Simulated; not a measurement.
# Al2Ge2Ba3, r2SCAN: a self-consistent calculation at fixed positions

Program: an electronic-structure code (development build), plane waves with its own PAW datasets. The cell is a known structure type with other elements put in, at an estimated volume. It was generated, and needn't be a real material.

## Input

Lengths are in Å, energies in eV and positions fractional. Keys for the starting density, mixing and convergence are left out.

```yaml
crystal:
  lattice:
    - [0.0, 0.0, 5.045968]
    - [4.432347, 0.0, 0.0]
    - [2.216174, 9.953967, -2.522984]
  atoms:
    - { symbol: Al, position: [0.4378, 0.0622, 0.8756] }
    - { symbol: Al, position: [0.5622, 0.9378, 0.1244] }
    - { symbol: Ge, position: [0.3629, 0.6371, 0.7258] }
    - { symbol: Ge, position: [0.6371, 0.3629, 0.2742] }
    - { symbol: Ba, position: [0.0, 0.5, 0.0] }
    - { symbol: Ba, position: [0.1829, 0.8171, 0.3658] }
    - { symbol: Ba, position: [0.8171, 0.1829, 0.6342] }
kpoints:
  mp_grid: { grid: [4, 4, 2], shift: [0.5, 0.0, 0.5] }
magnetization:
  spin_polarized: false
scf:
  occupations: { method: fermi_dirac }
  lower_state_search: "off"
hamiltonian:
  pseudopotentials: { kind: paw }
  xc: r2scan
basis:
  ecutwfc: 500
```

## Result

- Free energy: -27584.0012 eV per cell, -3940.5716 eV per atom (its zero depends on the PAW datasets)
- Energy extrapolated to zero smearing: -27583.9567 eV per cell
- Valence electrons: 64
- k-points at the start of the run: 16
- Spin: not polarised

Electrons near each atom are the smooth valence density's integral over a sphere (radii in Å: Al 1.40, Ge 1.40, Ba 1.40). The spheres may overlap, only waves up to 11 Å⁻¹ are summed, and the values aren't ionic charges.

| Atom | Electrons |
|---|---|
| Al 1 | 2.04 |
| Al 2 | 2.04 |
| Ge 3 | 12.91 |
| Ge 4 | 12.91 |
| Ba 5 | 7.37 |
| Ba 6 | 7.36 |
| Ba 7 | 7.36 |

Long-wave Fourier components of the smooth valence density, as its integral over the cell times exp(-iG·r), in electrons:

| h k l | d, Å | Re | Im |
|---|---|---|---|
| 0 0 1 | 9.954 | -3.20 | 0.00 |
| 0 0 2 | 4.977 | -18.3 | 0.00 |
| 1 0 0 | 4.891 | -7.30 | 0.00 |
| 1 0 -1 | 4.891 | -7.30 | 0.00 |
| 0 1 0 | 4.326 | -13.6 | 0.00 |
| 0 1 1 | 4.326 | -13.6 | 0.00 |
| 1 0 1 | 4.017 | 13.5 | 0.00 |
| 1 0 -2 | 4.017 | 13.5 | 0.00 |
| 0 1 2 | 3.686 | 5.84 | 0.00 |
| 0 1 -1 | 3.686 | 5.84 | 0.00 |
| 1 1 0 | 3.330 | 23.2 | 0.00 |
| 1 -1 -1 | 3.330 | 23.2 | 0.00 |
| 0 0 3 | 3.318 | 19.1 | 0.00 |
| 1 -1 -2 | 3.158 | -12.8 | 0.00 |

This state isn't known to be the ground state.
